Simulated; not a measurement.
# Pr2Ge3Cu6, r2SCAN: a self-consistent calculation at fixed positions

Program: an electronic-structure code (development build), plane waves with its own PAW datasets. The cell is a known structure type with other elements put in, then strained and with its atoms displaced. It was generated, and needn't be a real material.

## Input

Lengths are in Å, energies in eV and positions fractional. Keys for the starting density, mixing and convergence are left out.

```yaml
crystal:
  lattice:
    - [7.646432, -0.011204, 0.063514]
    - [-3.832919, 6.639023, -0.143832]
    - [0.034008, -0.069293, 4.048982]
  atoms:
    - { symbol: Pr, position: [0.358414, 0.690952, 0.020363] }
    - { symbol: Pr, position: [0.700422, 0.321518, 0.021551] }
    - { symbol: Ge, position: [0.381249, 0.972915, 0.466668] }
    - { symbol: Ge, position: [0.615232, 0.61487, 0.500974] }
    - { symbol: Ge, position: [0.993777, 0.390121, 0.566804] }
    - { symbol: Cu, position: [0.740595, 0.035507, 0.524593] }
    - { symbol: Cu, position: [0.271523, 0.302253, 0.555328] }
    - { symbol: Cu, position: [0.038868, 0.720539, 0.48773] }
    - { symbol: Cu, position: [0.166088, 0.939999, 0.018164] }
    - { symbol: Cu, position: [0.83639, 0.82564, 0.988604] }
    - { symbol: Cu, position: [0.985361, 0.177142, 0.975152] }
kpoints:
  mp_grid: { grid: [3, 3, 5], shift: [0.0, 0.0, 0.5] }
magnetization:
  spin_polarized: false
scf:
  occupations: { method: fermi_dirac }
  lower_state_search: standard
hamiltonian:
  pseudopotentials: { kind: paw }
  xc: r2scan
basis:
  ecutwfc: 500
```

## Result

- Free energy: -66592.2706 eV per cell, -6053.8428 eV per atom (its zero depends on the PAW datasets)
- Energy extrapolated to zero smearing: -66591.9166 eV per cell
- Valence electrons: 182
- k-points at the start of the run: 23
- Spin: not polarised

Electrons near each atom are the smooth valence density's integral over a sphere (radii in Å: Pr 1.40, Ge 1.40, Cu 1.40). The spheres may overlap, only waves up to 11 Å⁻¹ are summed, and the values aren't ionic charges.

| Atom | Electrons |
|---|---|
| Pr 1 | 10.43 |
| Pr 2 | 10.42 |
| Ge 3 | 13.20 |
| Ge 4 | 12.93 |
| Ge 5 | 13.29 |
| Cu 6 | 18.50 |
| Cu 7 | 18.34 |
| Cu 8 | 18.58 |
| Cu 9 | 18.69 |
| Cu 10 | 18.60 |
| Cu 11 | 18.65 |

Long-wave Fourier components of the smooth valence density, as its integral over the cell times exp(-iG·r), in electrons:

| h k l | d, Å | Re | Im |
|---|---|---|---|
| 1 -1 0 | 6.631 | 10.9 | 4.84 |
| 0 1 0 | 6.630 | 25.8 | 5.98 |
| 1 0 0 | 6.616 | 33.8 | -0.53 |
| 0 0 1 | 4.047 | -16.0 | 8.89 |
| 1 -2 0 | 3.831 | -38.5 | -5.26 |
| 2 -1 0 | 3.823 | -23.8 | 4.11 |
| 1 1 0 | 3.823 | 2.80 | -1.26 |
| 0 1 -1 | 3.508 | 9.02 | 9.44 |
| 1 -1 1 | 3.504 | 5.21 | 1.90 |
| 1 0 -1 | 3.456 | 20.2 | -1.71 |
| 1 0 1 | 3.448 | 16.8 | 11.8 |
| 1 -1 -1 | 3.407 | 29.2 | -10.7 |
| 0 1 1 | 3.403 | 32.1 | 1.30 |
| 2 -2 0 | 3.315 | -5.09 | 13.0 |

This state isn't known to be the ground state.
